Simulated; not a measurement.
# U2O4F4, r2SCAN +U: a self-consistent calculation at fixed positions

Program: an electronic-structure code (development build), plane waves with its own PAW datasets. The cell matches entry 9009152 of the Crystallography Open Database, at 1.000 times its volume per atom.

## Input

Lengths are in Å, energies in eV and positions fractional. Keys for the starting density, mixing and convergence are left out.

```yaml
crystal:
  lattice:
    - [4.206, 2.42834, 10.46134]
    - [-2.103, 1.21417, 5.23067]
    - [0.0, -2.42834, 5.23067]
  atoms:
    - { symbol: U, position: [0.0, 0.0, 0.0], spin: 2.0 }
    - { symbol: U, position: [0.5, 0.0, 0.0], spin: 2.0 }
    - { symbol: O, position: [0.061, 0.122, 0.122] }
    - { symbol: O, position: [0.561, 0.122, 0.122] }
    - { symbol: O, position: [0.439, 0.878, 0.878] }
    - { symbol: O, position: [0.939, 0.878, 0.878] }
    - { symbol: F, position: [0.147, 0.294, 0.294] }
    - { symbol: F, position: [0.647, 0.294, 0.294] }
    - { symbol: F, position: [0.353, 0.706, 0.706] }
    - { symbol: F, position: [0.853, 0.706, 0.706] }
kpoints:
  mp_grid: { grid: [3, 5, 5], shift: [0.0, 0.5, 0.5] }
magnetization:
  spin_polarized: true
scf:
  occupations: { method: fermi_dirac }
hamiltonian:
  pseudopotentials: { kind: paw }
  xc: r2scan
  hubbard:
    projectors: all-electron-ortho-atomic
    sites: [{ species: U, l: f, u_eff: 7.3 }]
basis:
  ecutwfc: 500
```

## Result

- Free energy: -33710.5388 eV per cell, -3371.0539 eV per atom (its zero depends on the PAW datasets)
- Energy extrapolated to zero smearing: -33710.5388 eV per cell
- Valence electrons: 80
- k-points at the start of the run: 24
- Spin: collinear, with every site's spin moment under 0.01 μB

Electrons near each atom are the smooth valence density's integral over a sphere (radii in Å: U 1.40, O 0.95, F 0.96). The spheres may overlap, only waves up to 11 Å⁻¹ are summed, and the values aren't ionic charges.

| Atom | Electrons |
|---|---|
| U 1 | 11.13 |
| U 2 | 11.13 |
| O 3 | 5.63 |
| O 4 | 5.63 |
| O 5 | 5.63 |
| O 6 | 5.63 |
| F 7 | 6.74 |
| F 8 | 6.74 |
| F 9 | 6.74 |
| F 10 | 6.74 |

Long-wave Fourier components of the smooth valence density, as the integral over the cell of the density times exp(-iG·r), in electrons:

| h k l | d, Å | Re | Im |
|---|---|---|---|
| 2 1 1 | 5.231 | 23.3 | 0.00 |
| 0 0 1 | 3.548 | 21.2 | 0.00 |
| 0 1 0 | 3.548 | 21.2 | 0.00 |
| 2 0 0 | 3.548 | 21.2 | 0.00 |
| 2 0 1 | 3.304 | -6.50 | 0.00 |
| 2 1 0 | 3.304 | -6.50 | 0.00 |
| 0 1 1 | 3.304 | -6.49 | 0.00 |
| 2 1 2 | 2.669 | 1.48 | 0.00 |
| 2 2 1 | 2.669 | 1.48 | 0.00 |
| 4 1 1 | 2.669 | 1.48 | 0.00 |
| 4 2 2 | 2.615 | 7.56 | 0.00 |
| 4 1 2 | 2.378 | -23.8 | 0.00 |
| 4 2 1 | 2.378 | -23.8 | 0.00 |
| 2 2 2 | 2.378 | -23.8 | 0.00 |

This state isn't known to be the ground state. An open f shell has many self-consistent states, and a run often ends in a higher one.
